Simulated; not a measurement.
# Ga8Se8, PBE: a self-consistent calculation at fixed positions

Program: an electronic-structure code (development build), plane waves with its own PAW datasets. The cell is strained, with displaced atoms. It was generated, and needn't be a real material.

## Input

Lengths are in Å, energies in eV and positions fractional. Keys for the starting density, mixing and convergence are left out.

```yaml
crystal:
  lattice:
    - [3.561048, 0.109237, 0.01453]
    - [-1.685922, 3.289529, -0.041226]
    - [0.123787, -0.334085, 33.01719]
  atoms:
    - { symbol: Ga, position: [0.994845, 0.992073, 0.034213] }
    - { symbol: Ga, position: [0.043687, 0.993889, 0.535278] }
    - { symbol: Se, position: [0.683019, 0.345944, 0.920226] }
    - { symbol: Se, position: [0.348662, 0.6711, 0.42092] }
    - { symbol: Ga, position: [0.334003, 0.651799, 0.210173] }
    - { symbol: Ga, position: [0.663788, 0.298523, 0.716415] }
    - { symbol: Ga, position: [0.332687, 0.650103, 0.289827] }
    - { symbol: Ga, position: [0.649836, 0.339399, 0.782482] }
    - { symbol: Ga, position: [0.938904, 0.034641, 0.964566] }
    - { symbol: Ga, position: [0.954724, 0.999067, 0.459429] }
    - { symbol: Se, position: [0.067973, 0.017142, 0.175685] }
    - { symbol: Se, position: [0.975933, 0.99624, 0.677601] }
    - { symbol: Se, position: [0.035715, 0.031234, 0.327592] }
    - { symbol: Se, position: [0.98795, 0.991958, 0.823647] }
    - { symbol: Se, position: [0.625626, 0.300682, 0.074002] }
    - { symbol: Se, position: [0.323127, 0.619134, 0.57917] }
kpoints:
  mp_grid: { grid: [6, 5, 1], shift: [0.0, 0.5, 0.0] }
magnetization:
  spin_polarized: false
scf:
  occupations: { method: fermi_dirac }
  lower_state_search: "off"
hamiltonian:
  pseudopotentials: { kind: paw }
  xc: pbe
basis:
  ecutwfc: 420
```

## Result

- Free energy: -74023.5542 eV per cell, -4626.4721 eV per atom (its zero depends on the PAW datasets)
- Energy extrapolated to zero smearing: -74023.5494 eV per cell
- Valence electrons: 232
- k-points at the start of the run: 16
- Spin: not polarised

Electrons near each atom are the smooth valence density's integral over a sphere (radii in Å: Ga 1.40, Se 1.40). The spheres may overlap, only waves up to 11 Å⁻¹ are summed, and the values aren't ionic charges.

| Atom | Electrons |
|---|---|
| Ga 1 | 12.13 |
| Ga 2 | 11.94 |
| Se 3 | 14.99 |
| Se 4 | 15.07 |
| Ga 5 | 12.17 |
| Ga 6 | 12.34 |
| Ga 7 | 12.06 |
| Ga 8 | 12.19 |
| Ga 9 | 12.06 |
| Ga 10 | 12.08 |
| Se 11 | 15.16 |
| Se 12 | 15.10 |
| Se 13 | 15.07 |
| Se 14 | 15.00 |
| Se 15 | 15.02 |
| Se 16 | 14.96 |

Long-wave Fourier components of the smooth valence density, as its integral over the cell times exp(-iG·r), in electrons:

| h k l | d, Å | Re | Im |
|---|---|---|---|
| 0 0 1 | 33.011 | 0.06 | 0.72 |
| 0 0 2 | 16.506 | -2.25 | 1.94 |
| 0 0 3 | 11.004 | 2.52 | -4.19 |
| 0 0 4 | 8.253 | 18.5 | 1.15 |
| 0 0 5 | 6.602 | 4.00 | 3.97 |
| 0 0 6 | 5.502 | -1.87 | -4.86 |
| 0 0 7 | 4.716 | 1.29 | -8.98 |
| 0 0 8 | 4.126 | -99.4 | -1.47 |
| 0 0 9 | 3.668 | 0.76 | 2.92 |
| 0 1 0 | 3.339 | 41.0 | -7.97 |
| 0 1 -1 | 3.329 | -26.6 | -35.4 |
| 0 1 1 | 3.315 | 32.0 | -35.1 |
| 0 0 10 | 3.301 | 9.82 | -1.93 |
| 0 1 -2 | 3.286 | 11.7 | 0.86 |

This state isn't known to be the ground state.
